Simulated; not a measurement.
# HoBi2, a composed functional: a self-consistent calculation at fixed positions

Program: an electronic-structure code (development build), plane waves with its own PAW datasets. The cell is a known structure type with other elements put in, at an estimated volume. It was generated, and needn't be a real material.

## Input

Lengths are in Å, energies in eV and positions fractional. Keys for the starting density, mixing and convergence are left out.

```yaml
crystal:
  lattice:
    - [0.0, 3.503968, 3.503968]
    - [3.503968, 0.0, 3.503968]
    - [3.503968, 3.503968, 0.0]
  atoms:
    - { symbol: Ho, position: [0.0, 0.0, 0.0], spin: 4.0 }
    - { symbol: Bi, position: [0.25, 0.25, 0.25] }
    - { symbol: Bi, position: [0.75, 0.75, 0.75] }
kpoints:
  mp_grid: { grid: [3, 3, 3], shift: [0, 0, 0] }
magnetization:
  spin_polarized: true
scf:
  occupations: { method: methfessel_paxton, width: 0.0312 }
hamiltonian:
  pseudopotentials: { kind: paw }
  xc:
    exchange: pbe
    correlation: pbe
    exx: { coeff: 0.247, omega: 0.116 }
basis:
  ecutwfc: 420
```

## Result

The hybrid ran on the mesh above. Its free energy and density were then corrected to a 5×5×5 mesh, by adding the change that a PBE run showed between the two meshes.

- Free energy: -36120.6811 eV per cell, -12040.2270 eV per atom (its zero depends on the PAW datasets)
- Valence electrons: 51
- Spin: collinear
- Total spin moment of the cell: about 4.2 μB

Electrons near each atom are the smooth valence density's integral over a sphere (radii in Å: Ho 1.40, Bi 1.40). The spheres may overlap, only waves up to 11 Å⁻¹ are summed, and the values aren't ionic charges. The spin moments are the program's own, from other spheres that don't overlap.

| Atom | Electrons | Spin moment, μB |
|---|---|---|
| Ho 1 | 18.94 | 4.10 |
| Bi 2 | 13.00 | 0.05 |
| Bi 3 | 13.00 | 0.05 |

Long-wave Fourier components of the smooth valence density, as its integral over the cell times exp(-iG·r), in electrons:

| h k l | d, Å | Re | Im |
|---|---|---|---|
| 0 0 1 | 4.046 | 15.9 | 0.00 |
| 0 1 0 | 4.046 | 15.9 | 0.00 |
| 1 0 0 | 4.046 | 15.9 | 0.00 |
| 1 1 1 | 4.046 | 15.9 | 0.00 |
| 0 1 1 | 3.504 | -3.63 | 0.00 |
| 1 0 1 | 3.504 | -3.64 | 0.00 |
| 1 1 0 | 3.504 | -3.65 | 0.00 |
| 0 1 -1 | 2.478 | 24.0 | 0.00 |
| 1 0 -1 | 2.478 | 24.0 | 0.00 |
| 1 1 2 | 2.478 | 24.0 | 0.00 |
| 1 -1 0 | 2.478 | 24.0 | 0.00 |
| 1 2 1 | 2.478 | 24.0 | 0.00 |
| 2 1 1 | 2.478 | 24.0 | 0.00 |
| 0 1 2 | 2.113 | 9.84 | 0.00 |

This state isn't known to be the ground state. An open f shell has many self-consistent states, and a run often ends in a higher one.
